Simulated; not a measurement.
# SrB6, r2SCAN: a self-consistent calculation at fixed positions

Program: an electronic-structure code (development build), plane waves with its own PAW datasets. The cell is a known structure type with other elements put in, at an estimated volume, with no exact symmetry. It was generated, and needn't be a real material.

## Input

Lengths are in Å, energies in eV and positions fractional. Keys for the starting density, mixing and convergence are left out.

```yaml
crystal:
  lattice:
    - [3.98515401, 0.13833505, -0.02077897]
    - [0.13833505, 4.12960564, -0.06222621]
    - [-0.02077897, -0.06222621, 4.17262724]
  atoms:
    - { symbol: Sr, position: [0.020056, 0.97412, 0.966032] }
    - { symbol: B, position: [0.490347, 0.483842, 0.265839] }
    - { symbol: B, position: [0.533022, 0.440801, 0.812909] }
    - { symbol: B, position: [0.180409, 0.459257, 0.502747] }
    - { symbol: B, position: [0.79725, 0.512364, 0.469886] }
    - { symbol: B, position: [0.502099, 0.205375, 0.452276] }
    - { symbol: B, position: [0.494172, 0.754212, 0.542534] }
kpoints:
  mp_grid: { grid: [5, 5, 4], shift: [0.0, 0.0, 0.5] }
magnetization:
  spin_polarized: false
scf:
  occupations: { method: fermi_dirac }
  lower_state_search: "off"
hamiltonian:
  pseudopotentials: { kind: paw }
  xc: r2scan
basis:
  ecutwfc: 500
```

## Result

- Free energy: -4493.7020 eV per cell, -641.9574 eV per atom (its zero depends on the PAW datasets)
- Energy extrapolated to zero smearing: -4493.6985 eV per cell
- Valence electrons: 28
- k-points at the start of the run: 50
- Spin: not polarised

Electrons near each atom are the smooth valence density's integral over a sphere (radii in Å: Sr 1.40, B 1.15). The spheres may overlap, only waves up to 11 Å⁻¹ are summed, and the values aren't ionic charges.

| Atom | Electrons |
|---|---|
| Sr 1 | 8.12 |
| B 2 | 4.40 |
| B 3 | 3.28 |
| B 4 | 3.88 |
| B 5 | 4.14 |
| B 6 | 3.90 |
| B 7 | 3.78 |

Long-wave Fourier components of the smooth valence density, as its integral over the cell times exp(-iG·r), in electrons:

| h k l | d, Å | Re | Im |
|---|---|---|---|
| 0 0 1 | 4.171 | -1.31 | 0.76 |
| 0 1 0 | 4.121 | -1.17 | -0.21 |
| 1 0 0 | 3.978 | -0.47 | -0.44 |
| 0 1 -1 | 2.976 | 7.07 | -0.67 |
| 1 1 0 | 2.965 | 5.62 | 0.34 |
| 1 0 -1 | 2.891 | 5.52 | -1.58 |
| 0 1 1 | 2.889 | 5.66 | 2.05 |
| 1 0 1 | 2.866 | 5.58 | 0.66 |
| 1 -1 0 | 2.770 | 5.35 | -1.90 |
| 1 1 -1 | 2.449 | 4.65 | -0.32 |
| 1 1 1 | 2.385 | 5.12 | 1.04 |
| 1 -1 1 | 2.322 | 3.68 | -0.62 |
| 1 -1 -1 | 2.293 | 3.82 | -1.48 |
| 0 0 2 | 2.086 | 3.54 | 2.00 |

This state isn't known to be the ground state.
